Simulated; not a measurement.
# TaLu, PBE0: a self-consistent calculation at fixed positions

Program: an electronic-structure code (development build), plane waves with its own PAW datasets. The cell is a crystal's, with a point defect. It was generated, and needn't be a real material.

## Input

Lengths are in Å, energies in eV and positions fractional. Keys for the starting density, mixing and convergence are left out.

```yaml
crystal:
  lattice:
    - [-2.294939, 0.076227, 2.351039]
    - [2.141502, 0.017954, 2.197602]
    - [-0.058273, 4.503108, 0.09418]
  atoms:
    - { symbol: Ta, position: [0.01701, 0.019676, 0.943975] }
    - { symbol: Lu, position: [0.533061, 0.506423, 0.493561] }
kpoints:
  mp_grid: { grid: [4, 4, 3], shift: [0, 0, 0] }
magnetization:
  spin_polarized: false
scf:
  occupations: { method: gaussian, width: 0.0137 }
hamiltonian:
  pseudopotentials: { kind: paw }
  xc: pbe0
basis:
  ecutwfc: 420
```

## Result

The hybrid ran on the mesh above. Its free energy and density were then corrected to a 6×6×4 mesh, by adding the change that a PBE run showed between the two meshes.

- Free energy: -24658.9723 eV per cell, -12329.4861 eV per atom (its zero depends on the PAW datasets)
- Valence electrons: 38
- k-points at the start of the run: 26
- Spin: not polarised

Electrons near each atom are the smooth valence density's integral over a sphere (radii in Å: Ta 1.40, Lu 1.40). The spheres may overlap, only waves up to 11 Å⁻¹ are summed, and the values aren't ionic charges.

| Atom | Electrons |
|---|---|
| Ta 1 | 11.02 |
| Lu 2 | 23.06 |

Long-wave Fourier components of the smooth valence density, as its integral over the cell times exp(-iG·r), in electrons:

| h k l | d, Å | Re | Im |
|---|---|---|---|
| 0 0 1 | 4.499 | -11.9 | 2.46 |
| 1 0 0 | 3.282 | -10.5 | 2.95 |
| 0 1 0 | 3.067 | -10.8 | -0.12 |
| 1 0 1 | 2.713 | 21.3 | -1.29 |
| 1 0 -1 | 2.594 | 19.9 | -6.18 |
| 0 1 1 | 2.547 | 20.4 | 1.19 |
| 0 1 -1 | 2.522 | 19.8 | -3.58 |
| 1 1 0 | 2.269 | 17.9 | -4.46 |
| 0 0 2 | 2.250 | 17.2 | 3.90 |
| 1 -1 0 | 2.214 | 17.8 | -2.24 |
| 1 1 1 | 2.059 | -9.13 | 3.03 |
| 1 -1 1 | 2.006 | -9.33 | 2.75 |
| 1 1 -1 | 1.994 | -9.20 | 1.82 |
| 1 -1 -1 | 1.968 | -9.01 | 1.56 |

This state isn't known to be the ground state.
